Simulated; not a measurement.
# Cs2Co2Cl6, r2SCAN: a self-consistent calculation at fixed positions

Program: an electronic-structure code (development build), plane waves with its own PAW datasets. The cell is strained, with displaced atoms. It was generated, and needn't be a real material.

## Input

Lengths are in Å, energies in eV and positions fractional. Keys for the starting density, mixing and convergence are left out.

```yaml
crystal:
  lattice:
    - [7.30318, 0.040112, -0.038585]
    - [-3.616852, 6.47189, -0.032757]
    - [-0.032314, -0.050334, 6.175836]
  atoms:
    - { symbol: Cs, position: [0.335929, 0.662956, 0.72821] }
    - { symbol: Cs, position: [0.672931, 0.330666, 0.226361] }
    - { symbol: Co, position: [0.018865, 0.994275, 0.030134] }
    - { symbol: Co, position: [0.988333, 0.004897, 0.506001] }
    - { symbol: Cl, position: [0.16818, 0.846647, 0.27067] }
    - { symbol: Cl, position: [0.311724, 0.147851, 0.750104] }
    - { symbol: Cl, position: [0.153904, 0.308783, 0.253879] }
    - { symbol: Cl, position: [0.83992, 0.121021, 0.748833] }
    - { symbol: Cl, position: [0.700103, 0.81654, 0.254266] }
    - { symbol: Cl, position: [0.858619, 0.693969, 0.734113] }
kpoints:
  mp_grid: { grid: [3, 3, 3], shift: [0.5, 0.0, 0.0] }
magnetization:
  spin_polarized: false
scf:
  occupations: { method: methfessel_paxton, width: 0.2222 }
  lower_state_search: "off"
hamiltonian:
  pseudopotentials: { kind: paw }
  xc: r2scan
basis:
  ecutwfc: 500
```

## Result

- Free energy: -28148.2113 eV per cell, -2814.8211 eV per atom (its zero depends on the PAW datasets)
- Energy extrapolated to zero smearing: -28148.1915 eV per cell
- Valence electrons: 94
- k-points at the start of the run: 14
- Spin: not polarised

Electrons near each atom are the smooth valence density's integral over a sphere (radii in Å: Cs 1.40, Co 1.39, Cl 1.28). The spheres may overlap, only waves up to 11 Å⁻¹ are summed, and the values aren't ionic charges.

| Atom | Electrons |
|---|---|
| Cs 1 | 6.67 |
| Cs 2 | 6.67 |
| Co 3 | 16.09 |
| Co 4 | 16.25 |
| Cl 5 | 6.21 |
| Cl 6 | 6.19 |
| Cl 7 | 6.21 |
| Cl 8 | 6.24 |
| Cl 9 | 6.22 |
| Cl 10 | 6.19 |

Long-wave Fourier components of the smooth valence density, as its integral over the cell times exp(-iG·r), in electrons:

| h k l | d, Å | Re | Im |
|---|---|---|---|
| 0 1 0 | 6.491 | 34.2 | 1.49 |
| 1 0 0 | 6.394 | 33.8 | -0.82 |
| 1 -1 0 | 6.336 | 34.4 | -1.36 |
| 0 0 1 | 6.175 | -1.93 | -2.26 |
| 0 1 -1 | 4.510 | 1.40 | -0.89 |
| 1 0 -1 | 4.480 | -2.29 | 0.90 |
| 0 1 1 | 4.438 | -2.31 | -1.82 |
| 1 -1 -1 | 4.425 | 1.87 | -2.21 |
| 1 -1 1 | 4.420 | -2.97 | -6.10 |
| 1 0 1 | 4.404 | 0.23 | -3.59 |
| 1 1 0 | 3.740 | 27.0 | -0.19 |
| 1 -2 0 | 3.705 | 26.9 | -1.49 |
| 2 -1 0 | 3.651 | 26.6 | 0.38 |
| 0 2 0 | 3.245 | 11.7 | -0.95 |

This state isn't known to be the ground state.
